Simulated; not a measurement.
# Ga4Sc2, PBEsol: a self-consistent calculation at fixed positions

Program: an electronic-structure code (development build), plane waves with its own PAW datasets. The cell matches entry 1523235 of the Crystallography Open Database, at 1.041 times its volume per atom.

## Input

Lengths are in Å, energies in eV and positions fractional. Keys for the starting density, mixing and convergence are left out.

```yaml
crystal:
  lattice:
    - [-2.09783827, 3.35147399, 4.01021547]
    - [2.09783827, -3.35147399, 4.01021547]
    - [2.09783827, 3.35147399, -4.01021547]
  atoms:
    - { symbol: Ga, position: [0.202, 0.159, 0.043] }
    - { symbol: Ga, position: [0.616, 0.159, 0.457] }
    - { symbol: Ga, position: [0.798, 0.841, 0.957] }
    - { symbol: Ga, position: [0.384, 0.841, 0.543] }
    - { symbol: Sc, position: [0.807, 0.557, 0.25] }
    - { symbol: Sc, position: [0.193, 0.443, 0.75] }
kpoints:
  mp_grid: { grid: [4, 5, 5], shift: [0.5, 0.5, 0.5] }
magnetization:
  spin_polarized: false
scf:
  occupations: { method: fermi_dirac }
hamiltonian:
  pseudopotentials: { kind: paw }
  xc: pbesol
basis:
  ecutwfc: 420
```

## Result

- Free energy: -19199.1523 eV per cell, -3199.8587 eV per atom (its zero depends on the PAW datasets)
- Energy extrapolated to zero smearing: -19199.0945 eV per cell
- Valence electrons: 74
- k-points at the start of the run: 50
- Spin: not polarised

Electrons near each atom are the smooth valence density's integral over a sphere (radii in Å: Ga 1.40, Sc 1.40). The spheres may overlap, only waves up to 11 Å⁻¹ are summed, and the values aren't ionic charges.

| Atom | Electrons |
|---|---|
| Ga 1 | 12.19 |
| Ga 2 | 12.19 |
| Ga 3 | 12.19 |
| Ga 4 | 12.19 |
| Sc 5 | 9.45 |
| Sc 6 | 9.45 |

Long-wave Fourier components of the smooth valence density, as its integral over the cell times exp(-iG·r), in electrons:

| h k l | d, Å | Re | Im |
|---|---|---|---|
| 0 1 -1 | 5.143 | 3.91 | 0.00 |
| 1 0 0 | 5.143 | -3.91 | 0.00 |
| 1 1 -1 | 4.010 | -5.56 | 0.00 |
| 1 0 -1 | 3.718 | 8.02 | 0.00 |
| 0 1 0 | 3.718 | 8.02 | 0.00 |
| 1 -1 1 | 3.352 | 19.3 | 0.00 |
| 1 1 -2 | 2.661 | 15.6 | 0.00 |
| 0 2 -1 | 2.661 | 15.6 | 0.00 |
| 1 1 0 | 2.661 | -15.6 | 0.00 |
| 2 0 -1 | 2.661 | -15.6 | 0.00 |
| 0 2 -2 | 2.572 | -20.0 | 0.00 |
| 2 0 0 | 2.572 | -20.0 | 0.00 |
| 0 1 -2 | 2.489 | 24.8 | 0.00 |
| 1 0 1 | 2.489 | 24.8 | 0.00 |

This state isn't known to be the ground state.
